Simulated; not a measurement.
# Se4In2Zn, r2SCAN: a self-consistent calculation at fixed positions

Program: an electronic-structure code (development build), plane waves with its own PAW datasets. The cell matches entry 1537376 of the Crystallography Open Database, at 1.002 times its volume per atom.

## Input

Lengths are in Å, energies in eV and positions fractional. Keys for the starting density, mixing and convergence are left out.

```yaml
crystal:
  lattice:
    - [-2.85696896, 2.85696896, 5.7129374]
    - [2.85696896, -2.85696896, 5.7129374]
    - [2.85696896, 2.85696896, -5.7129374]
  atoms:
    - { symbol: Se, position: [0.35, 0.39, 0.48] }
    - { symbol: Se, position: [0.61, 0.09, 0.96] }
    - { symbol: Se, position: [0.91, 0.87, 0.52] }
    - { symbol: Se, position: [0.13, 0.65, 0.04] }
    - { symbol: In, position: [0.75, 0.25, 0.5] }
    - { symbol: Zn, position: [0.0, 0.0, 0.0] }
    - { symbol: In, position: [0.5, 0.5, 0.0] }
kpoints:
  mp_grid: { grid: [4, 4, 5], shift: [0.5, 0.5, 0.0] }
magnetization:
  spin_polarized: false
scf:
  occupations: { method: fermi_dirac, width: 0.1237 }
  lower_state_search: "off"
hamiltonian:
  pseudopotentials: { kind: paw }
  xc: r2scan
basis:
  ecutwfc: 500
```

## Result

- Free energy: -36467.0789 eV per cell, -5209.5827 eV per atom (its zero depends on the PAW datasets)
- Energy extrapolated to zero smearing: -36467.0788 eV per cell
- Valence electrons: 102
- k-points at the start of the run: 40
- Spin: not polarised

Electrons near each atom are the smooth valence density's integral over a sphere (radii in Å: Se 1.40, In 1.40, Zn 1.40). The spheres may overlap, only waves up to 11 Å⁻¹ are summed, and the values aren't ionic charges.

| Atom | Electrons |
|---|---|
| Se 1 | 15.10 |
| Se 2 | 15.10 |
| Se 3 | 15.10 |
| Se 4 | 15.10 |
| In 5 | 11.52 |
| Zn 6 | 11.33 |
| In 7 | 11.49 |

Long-wave Fourier components of the smooth valence density, as its integral over the cell times exp(-iG·r), in electrons:

| h k l | d, Å | Re | Im |
|---|---|---|---|
| 1 1 -1 | 5.713 | 7.02 | 0.00 |
| 0 1 0 | 5.111 | 2.35 | -5.25 |
| 0 1 -1 | 5.111 | 2.35 | 5.25 |
| 1 0 0 | 5.111 | 2.35 | 5.25 |
| 1 0 -1 | 5.111 | 2.35 | -5.25 |
| 1 -1 0 | 4.040 | 8.89 | 0.00 |
| 0 0 1 | 4.040 | 8.89 | 0.00 |
| 0 2 -1 | 3.299 | 25.1 | -45.3 |
| 1 1 0 | 3.299 | 25.1 | 45.3 |
| 2 0 -1 | 3.299 | 25.1 | -45.3 |
| 1 1 -2 | 3.299 | 25.1 | 45.3 |
| 1 2 -1 | 3.169 | -1.34 | 11.3 |
| 1 2 -2 | 3.169 | -1.34 | -11.3 |
| 2 1 -2 | 3.169 | -1.34 | 11.3 |

This state isn't known to be the ground state.
